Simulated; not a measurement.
# H2MgO2B2, LDA: a self-consistent calculation at fixed positions

Program: an electronic-structure code (development build), plane waves with its own PAW datasets. The cell is a crystal's, with a point defect. It was generated, and needn't be a real material.

## Input

Lengths are in Å, energies in eV and positions fractional. Keys for the starting density, mixing and convergence are left out.

```yaml
crystal:
  lattice:
    - [2.714414, -0.045951, 0.014958]
    - [-1.396997, 2.412416, -0.106773]
    - [0.157288, -1.205669, 28.916775]
  atoms:
    - { symbol: H, position: [0.664845, 0.332813, 0.386187] }
    - { symbol: H, position: [0.669118, 0.333527, 0.418376] }
    - { symbol: Mg, position: [0.003011, 0.00132, 0.459307] }
    - { symbol: O, position: [0.32908, 0.676007, 0.499571] }
    - { symbol: O, position: [0.338022, 0.670678, 0.532429] }
    - { symbol: B, position: [0.003236, 0.004038, 0.615083] }
    - { symbol: B, position: [0.669667, 0.337581, 0.61565] }
kpoints:
  mp_grid: { grid: [8, 7, 1], shift: [0.5, 0.5, 0.5] }
magnetization:
  spin_polarized: false
scf:
  occupations: { method: fermi_dirac }
  lower_state_search: "off"
hamiltonian:
  pseudopotentials: { kind: paw }
  xc: lda
total_charge: 1
basis:
  ecutwfc: 420
```

## Result

- Free energy: -3312.6778 eV per cell, -473.2397 eV per atom (its zero depends on the PAW datasets)
- Energy extrapolated to zero smearing: -3312.6256 eV per cell
- Valence electrons: 29
- k-points at the start of the run: 28
- Spin: not polarised

Electrons near each atom are the smooth valence density's integral over a sphere (radii in Å: H 0.66, Mg 1.40, O 0.95, B 1.15). The spheres may overlap, only waves up to 11 Å⁻¹ are summed, and the values aren't ionic charges.

| Atom | Electrons |
|---|---|
| H 1 | 0.49 |
| H 2 | 0.75 |
| Mg 3 | 10.04 |
| O 4 | 7.33 |
| O 5 | 7.15 |
| B 6 | 3.27 |
| B 7 | 3.26 |

Long-wave Fourier components of the smooth valence density, as its integral over the cell times exp(-iG·r), in electrons:

| h k l | d, Å | Re | Im |
|---|---|---|---|
| 0 0 1 | 28.841 | -26.8 | 1.45 |
| 0 0 2 | 14.420 | 21.1 | -1.51 |
| 0 0 3 | 9.614 | -14.2 | -0.32 |
| 0 0 4 | 7.210 | 8.44 | 3.34 |
| 0 0 5 | 5.768 | -5.21 | -6.07 |
| 0 0 6 | 4.807 | 4.30 | 7.14 |
| 0 0 7 | 4.120 | -4.35 | -6.04 |
| 0 0 8 | 3.605 | 3.81 | 3.35 |
| 0 0 9 | 3.204 | -1.85 | -0.31 |
| 0 0 10 | 2.884 | -1.30 | -1.90 |
| 0 0 11 | 2.622 | 4.62 | 2.75 |
| 0 0 12 | 2.403 | -6.97 | -2.46 |
| 1 -1 1 | 2.393 | -2.89 | -6.19 |
| 1 -1 0 | 2.392 | 2.41 | 4.50 |

This state isn't known to be the ground state.
